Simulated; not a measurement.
# Bi8Ti4, PBE: a self-consistent calculation at fixed positions

Program: an electronic-structure code (development build), plane waves with its own PAW datasets. The cell matches entry 2241797 of the Crystallography Open Database, at 1.029 times its volume per atom.

## Input

Lengths are in Å, energies in eV and positions fractional. Keys for the starting density, mixing and convergence are left out.

```yaml
crystal:
  lattice:
    - [-5.820839, 0.0, 0.0]
    - [2.910419, 0.0, 9.837646]
    - [2.910419, 5.207346, 0.0]
  atoms:
    - { symbol: Bi, position: [0.04615, 0.0923, 0.25] }
    - { symbol: Bi, position: [0.20385, 0.4077, 0.25] }
    - { symbol: Bi, position: [0.95385, 0.9077, 0.75] }
    - { symbol: Bi, position: [0.79615, 0.5923, 0.75] }
    - { symbol: Bi, position: [0.4571, 0.25, 0.9142] }
    - { symbol: Bi, position: [0.7929, 0.25, 0.5858] }
    - { symbol: Bi, position: [0.5429, 0.75, 0.0858] }
    - { symbol: Bi, position: [0.2071, 0.75, 0.4142] }
    - { symbol: Ti, position: [0.49898, 0.99796, 0.25] }
    - { symbol: Ti, position: [0.75102, 0.50204, 0.25] }
    - { symbol: Ti, position: [0.50102, 0.00204, 0.75] }
    - { symbol: Ti, position: [0.24898, 0.49796, 0.75] }
kpoints:
  mp_grid: { grid: [4, 2, 4], shift: [0.0, 0.0, 0.5] }
magnetization:
  spin_polarized: false
scf:
  occupations: { method: fermi_dirac }
  lower_state_search: "off"
hamiltonian:
  pseudopotentials: { kind: paw }
  xc: pbe
basis:
  ecutwfc: 420
```

## Result

- Free energy: -109172.9594 eV per cell, -9097.7466 eV per atom (its zero depends on the PAW datasets)
- Energy extrapolated to zero smearing: -109172.8365 eV per cell
- Valence electrons: 168
- k-points at the start of the run: 12
- Spin: not polarised

Electrons near each atom are the smooth valence density's integral over a sphere (radii in Å: Bi 1.40, Ti 1.40). The spheres may overlap, only waves up to 11 Å⁻¹ are summed, and the values aren't ionic charges.

| Atom | Electrons |
|---|---|
| Bi 1 | 12.87 |
| Bi 2 | 12.87 |
| Bi 3 | 12.87 |
| Bi 4 | 12.87 |
| Bi 5 | 12.89 |
| Bi 6 | 12.89 |
| Bi 7 | 12.89 |
| Bi 8 | 12.89 |
| Ti 9 | 10.79 |
| Ti 10 | 10.79 |
| Ti 11 | 10.79 |
| Ti 12 | 10.79 |

Long-wave Fourier components of the smooth valence density, as the integral over the cell of the density times exp(-iG·r), in electrons:

| h k l | d, Å | Re | Im |
|---|---|---|---|
| 1 0 0 | 4.920 | -6.73 | 0.00 |
| 1 0 -1 | 4.920 | -6.73 | 0.00 |
| 1 -1 0 | 4.920 | -6.73 | 0.00 |
| 1 -1 -1 | 4.920 | 6.73 | 0.00 |
| 0 2 0 | 4.919 | 11.2 | 0.00 |
| 0 1 1 | 4.602 | -1.09 | 0.00 |
| 0 1 -1 | 4.602 | 1.09 | 0.00 |
| 1 1 0 | 4.017 | -6.28 | 0.00 |
| 1 1 -1 | 4.017 | 6.28 | 0.00 |
| 1 -2 0 | 4.017 | -6.28 | 0.00 |
| 1 -2 -1 | 4.017 | -6.28 | 0.00 |
| 1 2 0 | 3.111 | 15.2 | 0.00 |
| 1 2 -1 | 3.111 | 15.2 | 0.00 |
| 1 -3 0 | 3.111 | 15.2 | 0.00 |

This state isn't known to be the ground state.
